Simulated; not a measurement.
# Pb4Mg4Ba2, a composed functional: a self-consistent calculation at fixed positions

Program: an electronic-structure code (development build), plane waves with its own PAW datasets. The cell matches entry 7222660 of the Crystallography Open Database, at 1.016 times its volume per atom.

## Input

Lengths are in Å, energies in eV and positions fractional. Keys for the starting density, mixing and convergence are left out.

```yaml
crystal:
  lattice:
    - [5.026006, 0.0, 0.0]
    - [0.0, 5.026006, 0.0]
    - [0.0, 0.0, 12.172987]
  atoms:
    - { symbol: Pb, position: [0.0, 0.5, 0.867] }
    - { symbol: Pb, position: [0.5, 0.0, 0.133] }
    - { symbol: Mg, position: [0.0, 0.0, 0.0] }
    - { symbol: Mg, position: [0.5, 0.5, 0.0] }
    - { symbol: Mg, position: [0.0, 0.5, 0.631] }
    - { symbol: Mg, position: [0.5, 0.0, 0.369] }
    - { symbol: Ba, position: [0.0, 0.5, 0.253] }
    - { symbol: Ba, position: [0.5, 0.0, 0.747] }
    - { symbol: Pb, position: [0.0, 0.0, 0.5] }
    - { symbol: Pb, position: [0.5, 0.5, 0.5] }
kpoints:
  mp_grid: { grid: [4, 4, 2], shift: [0.5, 0.5, 0.0] }
magnetization:
  spin_polarized: false
scf:
  occupations: { method: gaussian, width: 0.0993 }
  lower_state_search: "off"
hamiltonian:
  pseudopotentials: { kind: paw }
  xc: { exchange: r2scan, correlation: pbesol }
basis:
  ecutwfc: 500
```

## Result

- Free energy: -67409.2959 eV per cell, -6740.9296 eV per atom (its zero depends on the PAW datasets)
- Energy extrapolated to zero smearing: -67409.2825 eV per cell
- Valence electrons: 116
- k-points at the start of the run: 6
- Spin: not polarised

Electrons near each atom are the smooth valence density's integral over a sphere (radii in Å: Pb 1.40, Mg 1.40, Ba 1.40). The spheres may overlap, only waves up to 11 Å⁻¹ are summed, and the values aren't ionic charges.

| Atom | Electrons |
|---|---|
| Pb 1 | 12.21 |
| Pb 2 | 12.21 |
| Mg 3 | 8.80 |
| Mg 4 | 8.80 |
| Mg 5 | 8.90 |
| Mg 6 | 8.90 |
| Ba 7 | 7.33 |
| Ba 8 | 7.33 |
| Pb 9 | 12.12 |
| Pb 10 | 12.12 |

Long-wave Fourier components of the smooth valence density, as its integral over the cell times exp(-iG·r), in electrons:

| h k l | d, Å | Re | Im |
|---|---|---|---|
| 0 0 1 | 12.173 | -2.91 | 0.00 |
| 0 0 2 | 6.087 | 23.0 | 0.00 |
| 0 1 1 | 4.646 | 0.00 | -16.1 |
| 0 1 -1 | 4.646 | 0.00 | 16.1 |
| 1 0 1 | 4.646 | 0.00 | 16.1 |
| 1 0 -1 | 4.646 | 0.00 | -16.1 |
| 0 0 3 | 4.058 | -6.28 | 0.00 |
| 0 1 2 | 3.876 | 0.00 | -3.74 |
| 0 1 -2 | 3.876 | 0.00 | 3.74 |
| 1 0 2 | 3.876 | 0.00 | 3.74 |
| 1 0 -2 | 3.876 | 0.00 | -3.74 |
| 1 1 0 | 3.554 | -8.73 | 0.00 |
| 1 -1 0 | 3.554 | -8.73 | 0.00 |
| 1 1 1 | 3.412 | -3.35 | 0.00 |

This state isn't known to be the ground state.
